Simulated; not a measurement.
# Ge2Cl6Rb2, a composed functional: a self-consistent calculation at fixed positions

Program: an electronic-structure code (development build), plane waves with its own PAW datasets. The cell is strained, with displaced atoms. It was generated, and needn't be a real material.

## Input

Lengths are in Å, energies in eV and positions fractional. Keys for the starting density, mixing and convergence are left out.

```yaml
crystal:
  lattice:
    - [8.170652, 0.047064, -0.044872]
    - [0.040895, 6.993116, -0.066872]
    - [-1.700326, -0.063236, 5.588693]
  atoms:
    - { symbol: Ge, position: [0.132259, 0.25818, 0.097823] }
    - { symbol: Ge, position: [0.865596, 0.773097, 0.927099] }
    - { symbol: Cl, position: [0.120906, 0.256507, 0.686687] }
    - { symbol: Cl, position: [0.868466, 0.765026, 0.328957] }
    - { symbol: Cl, position: [0.326405, 0.008542, 0.192751] }
    - { symbol: Cl, position: [0.682605, 0.502948, 0.815169] }
    - { symbol: Cl, position: [0.670189, 0.989979, 0.817654] }
    - { symbol: Cl, position: [0.319505, 0.483521, 0.184388] }
    - { symbol: Rb, position: [0.710381, 0.249782, 0.318075] }
    - { symbol: Rb, position: [0.288416, 0.746191, 0.655216] }
kpoints:
  mp_grid: { grid: [3, 3, 3], shift: [0.0, 0.0, 0.5] }
magnetization:
  spin_polarized: false
scf:
  occupations: { method: fermi_dirac }
  lower_state_search: "off"
hamiltonian:
  pseudopotentials: { kind: paw }
  xc: { exchange: r2scan, correlation: pbesol }
basis:
  ecutwfc: 500
```

## Result

- Free energy: -21720.0160 eV per cell, -2172.0016 eV per atom (its zero depends on the PAW datasets)
- Energy extrapolated to zero smearing: -21720.0160 eV per cell
- Valence electrons: 88
- k-points at the start of the run: 14
- Spin: not polarised

Electrons near each atom are the smooth valence density's integral over a sphere (radii in Å: Ge 1.40, Cl 1.28, Rb 1.40). The spheres may overlap, only waves up to 11 Å⁻¹ are summed, and the values aren't ionic charges.

| Atom | Electrons |
|---|---|
| Ge 1 | 12.89 |
| Ge 2 | 12.86 |
| Cl 3 | 6.25 |
| Cl 4 | 6.25 |
| Cl 5 | 6.27 |
| Cl 6 | 6.25 |
| Cl 7 | 6.33 |
| Cl 8 | 6.33 |
| Rb 9 | 7.45 |
| Rb 10 | 7.45 |

Long-wave Fourier components of the smooth valence density, as its integral over the cell times exp(-iG·r), in electrons:

| h k l | d, Å | Re | Im |
|---|---|---|---|
| 1 0 0 | 7.804 | 11.3 | 0.39 |
| 0 1 0 | 6.992 | 1.35 | -0.64 |
| 0 0 1 | 5.579 | 18.2 | -2.06 |
| 1 0 -1 | 5.349 | 17.2 | 2.08 |
| 1 1 0 | 5.222 | -13.6 | 1.98 |
| 1 -1 0 | 5.193 | 14.3 | 2.50 |
| 0 1 -1 | 4.402 | 14.5 | -0.70 |
| 0 1 1 | 4.321 | -12.9 | -0.56 |
| 1 1 -1 | 4.294 | -18.3 | 0.56 |
| 1 -1 -1 | 4.204 | 18.9 | 1.56 |
| 1 0 1 | 4.011 | -0.83 | 0.85 |
| 2 0 0 | 3.902 | -23.2 | -0.15 |
| 2 0 -1 | 3.764 | -7.79 | -1.17 |
| 0 2 0 | 3.496 | -21.6 | 5.73 |

This state isn't known to be the ground state.
